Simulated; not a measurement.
# Sn6Ge2, LDA: a self-consistent calculation at fixed positions

Program: an electronic-structure code (development build), plane waves with its own PAW datasets. The cell is a known structure type with other elements put in, at an estimated volume, with no exact symmetry. It was generated, and needn't be a real material.

## Input

Lengths are in Å, energies in eV and positions fractional. Keys for the starting density, mixing and convergence are left out.

```yaml
crystal:
  lattice:
    - [5.58666595, -0.01328352, 0.01545306]
    - [-0.01328352, 5.60181743, -0.01153155]
    - [0.01545306, -0.01153155, 5.59556601]
  atoms:
    - { symbol: Sn, position: [0.257243, 0.007375, 0.500955] }
    - { symbol: Sn, position: [0.506661, 0.726776, 0.983646] }
    - { symbol: Sn, position: [0.736008, 4.7e-05, 0.515047] }
    - { symbol: Sn, position: [0.509174, 0.248527, 0.0118] }
    - { symbol: Sn, position: [0.007082, 0.492446, 0.743734] }
    - { symbol: Sn, position: [0.007462, 0.495852, 0.232777] }
    - { symbol: Ge, position: [0.988984, 0.976595, 0.004492] }
    - { symbol: Ge, position: [0.510258, 0.496113, 0.505441] }
kpoints:
  mp_grid: { grid: [3, 3, 3], shift: [0.5, 0.5, 0.0] }
magnetization:
  spin_polarized: false
scf:
  occupations: { method: cold, width: 0.0508 }
  lower_state_search: "off"
hamiltonian:
  pseudopotentials: { kind: paw }
  xc: lda
basis:
  ecutwfc: 420
```

## Result

- Free energy: -43706.0398 eV per cell, -5463.2550 eV per atom (its zero depends on the PAW datasets)
- Energy extrapolated to zero smearing: -43706.0415 eV per cell
- Valence electrons: 112
- k-points at the start of the run: 14
- Spin: not polarised

Electrons near each atom are the smooth valence density's integral over a sphere (radii in Å: Sn 1.40, Ge 1.40). The spheres may overlap, only waves up to 11 Å⁻¹ are summed, and the values aren't ionic charges.

| Atom | Electrons |
|---|---|
| Sn 1 | 12.35 |
| Sn 2 | 12.36 |
| Sn 3 | 12.36 |
| Sn 4 | 12.36 |
| Sn 5 | 12.33 |
| Sn 6 | 12.32 |
| Ge 7 | 12.76 |
| Ge 8 | 12.79 |

Long-wave Fourier components of the smooth valence density, as its integral over the cell times exp(-iG·r), in electrons:

| h k l | d, Å | Re | Im |
|---|---|---|---|
| 0 1 0 | 5.602 | -1.68 | -0.01 |
| 0 0 1 | 5.596 | 0.77 | 1.64 |
| 1 0 0 | 5.587 | -1.56 | 1.70 |
| 0 1 -1 | 3.967 | 1.54 | 2.10 |
| 1 -1 0 | 3.965 | 2.55 | -0.39 |
| 1 0 1 | 3.964 | 3.32 | 0.07 |
| 0 1 1 | 3.951 | -1.38 | 2.33 |
| 1 1 0 | 3.946 | 1.72 | 2.16 |
| 1 0 -1 | 3.943 | 5.12 | 2.07 |
| 1 -1 1 | 3.246 | -1.24 | 0.23 |
| 1 1 1 | 3.227 | 3.07 | 2.67 |
| 1 -1 -1 | 3.225 | 3.63 | -0.10 |
| 1 1 -1 | 3.223 | 0.99 | 2.65 |
| 0 2 0 | 2.801 | 33.7 | 1.23 |

This state isn't known to be the ground state.
